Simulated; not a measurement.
# Al2LaAu3, PBE: a self-consistent calculation at fixed positions

Program: an electronic-structure code (development build), plane waves with its own PAW datasets. The cell is a known structure type with other elements put in, then strained and with its atoms displaced. It was generated, and needn't be a real material.

## Input

Lengths are in Å, energies in eV and positions fractional. Keys for the starting density, mixing and convergence are left out.

```yaml
crystal:
  lattice:
    - [2.89378, 4.868886, -0.034251]
    - [-2.884074, 4.863283, -0.046082]
    - [0.009611, -0.03768, 4.448128]
  atoms:
    - { symbol: Al, position: [0.305853, 0.354683, 0.922952] }
    - { symbol: Al, position: [0.645448, 0.699648, 0.062988] }
    - { symbol: La, position: [0.025603, 0.007915, 0.975879] }
    - { symbol: Au, position: [0.487393, 0.5142, 0.516406] }
    - { symbol: Au, position: [0.521588, 0.017137, 0.477062] }
    - { symbol: Au, position: [0.976453, 0.50496, 0.468112] }
kpoints:
  mp_grid: { grid: [4, 4, 4], shift: [0.5, 0.0, 0.0] }
magnetization:
  spin_polarized: false
scf:
  occupations: { method: fermi_dirac }
  lower_state_search: "off"
hamiltonian:
  pseudopotentials: { kind: paw }
  xc: pbe
basis:
  ecutwfc: 420
```

## Result

- Free energy: -46775.6284 eV per cell, -7795.9381 eV per atom (its zero depends on the PAW datasets)
- Energy extrapolated to zero smearing: -46775.5719 eV per cell
- Valence electrons: 74
- k-points at the start of the run: 32
- Spin: not polarised

Electrons near each atom are the smooth valence density's integral over a sphere (radii in Å: Al 1.40, La 1.40, Au 1.40). The spheres may overlap, only waves up to 11 Å⁻¹ are summed, and the values aren't ionic charges.

| Atom | Electrons |
|---|---|
| Al 1 | 2.19 |
| Al 2 | 2.28 |
| La 3 | 8.17 |
| Au 4 | 17.97 |
| Au 5 | 17.98 |
| Au 6 | 17.96 |

Long-wave Fourier components of the smooth valence density, as its integral over the cell times exp(-iG·r), in electrons:

| h k l | d, Å | Re | Im |
|---|---|---|---|
| 1 0 0 | 4.973 | -10.2 | 1.78 |
| 0 1 0 | 4.964 | -10.1 | 0.11 |
| 1 1 0 | 4.866 | -9.90 | 0.31 |
| 0 0 1 | 4.448 | -35.7 | -2.52 |
| 0 1 -1 | 3.333 | 16.2 | -0.23 |
| 1 0 -1 | 3.323 | 15.2 | -2.14 |
| 1 1 -1 | 3.311 | 15.9 | -8.73 |
| 1 0 1 | 3.307 | 18.0 | -4.64 |
| 0 1 1 | 3.293 | 16.8 | -0.28 |
| 1 1 1 | 3.256 | 15.2 | 3.79 |
| 1 -1 0 | 2.889 | -7.00 | 0.10 |
| 2 1 0 | 2.831 | -7.60 | -8.94 |
| 1 2 0 | 2.826 | -6.42 | 4.83 |
| 2 0 0 | 2.486 | 30.4 | 0.90 |

This state isn't known to be the ground state.
